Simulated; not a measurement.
# S6P2Tl2, a composed functional: a self-consistent calculation at fixed positions

Program: an electronic-structure code (development build), plane waves with its own PAW datasets. The cell is strained, with displaced atoms. It was generated, and needn't be a real material.

## Input

Lengths are in Å, energies in eV and positions fractional. Keys for the starting density, mixing and convergence are left out.

```yaml
crystal:
  lattice:
    - [-0.001737, 6.67271, -0.038288]
    - [4.023953, -3.362407, 4.523695]
    - [3.884546, 3.360408, -4.402617]
  atoms:
    - { symbol: S, position: [0.498655, 0.308559, 0.312232] }
    - { symbol: S, position: [0.512124, 0.69421, 0.681049] }
    - { symbol: P, position: [0.322233, 0.334113, 0.677492] }
    - { symbol: P, position: [0.666741, 0.659988, 0.331495] }
    - { symbol: Tl, position: [0.004171, 0.740672, 0.739262] }
    - { symbol: Tl, position: [0.014544, 0.279948, 0.270827] }
    - { symbol: S, position: [0.471474, 0.213616, 0.782416] }
    - { symbol: S, position: [0.97167, 0.223951, 0.768931] }
    - { symbol: S, position: [0.555334, 0.798912, 0.213946] }
    - { symbol: S, position: [0.019521, 0.792421, 0.226184] }
kpoints:
  mp_grid: { grid: [4, 3, 3], shift: [0.0, 0.5, 0.5] }
magnetization:
  spin_polarized: false
scf:
  occupations: { method: cold, width: 0.1446 }
  lower_state_search: "off"
hamiltonian:
  pseudopotentials: { kind: paw }
  xc:
    exchange: { pbe: { weight: 1.0, kappa: 1.269, mu: 0.2165 } }
    correlation: lyp
basis:
  ecutwfc: 420
```

## Result

- Free energy: -29819.5626 eV per cell, -2981.9563 eV per atom (its zero depends on the PAW datasets)
- Energy extrapolated to zero smearing: -29819.5626 eV per cell
- Valence electrons: 72
- k-points at the start of the run: 19
- Spin: not polarised

Electrons near each atom are the smooth valence density's integral over a sphere (radii in Å: S 1.32, P 1.39, Tl 1.40). The spheres may overlap, only waves up to 11 Å⁻¹ are summed, and the values aren't ionic charges.

| Atom | Electrons |
|---|---|
| S 1 | 5.56 |
| S 2 | 5.59 |
| P 3 | 5.68 |
| P 4 | 5.98 |
| Tl 5 | 11.15 |
| Tl 6 | 11.15 |
| S 7 | 5.42 |
| S 8 | 5.59 |
| S 9 | 5.49 |
| S 10 | 5.63 |

Long-wave Fourier components of the smooth valence density, as the integral over the cell of the density times exp(-iG·r), in electrons:

| h k l | d, Å | Re | Im |
|---|---|---|---|
| 0 1 0 | 5.998 | -5.26 | -0.01 |
| 0 0 1 | 5.818 | -6.01 | 0.06 |
| 1 -1 1 | 5.365 | 7.95 | -1.61 |
| 1 0 0 | 5.306 | 8.44 | -0.01 |
| 1 -1 0 | 5.100 | 8.97 | 0.04 |
| 1 0 1 | 5.098 | 7.67 | 0.19 |
| 0 1 -1 | 4.442 | 8.73 | -0.11 |
| 0 1 1 | 3.953 | -2.01 | 1.04 |
| 1 -2 1 | 3.398 | -1.14 | -0.37 |
| 1 1 0 | 3.368 | -3.52 | 0.45 |
| 2 -1 1 | 3.336 | 12.6 | -1.44 |
| 1 -1 2 | 3.331 | -0.65 | -0.07 |
| 1 0 -1 | 3.303 | -1.76 | 0.02 |
| 1 -2 0 | 3.211 | -12.3 | -1.83 |

This state isn't known to be the ground state.
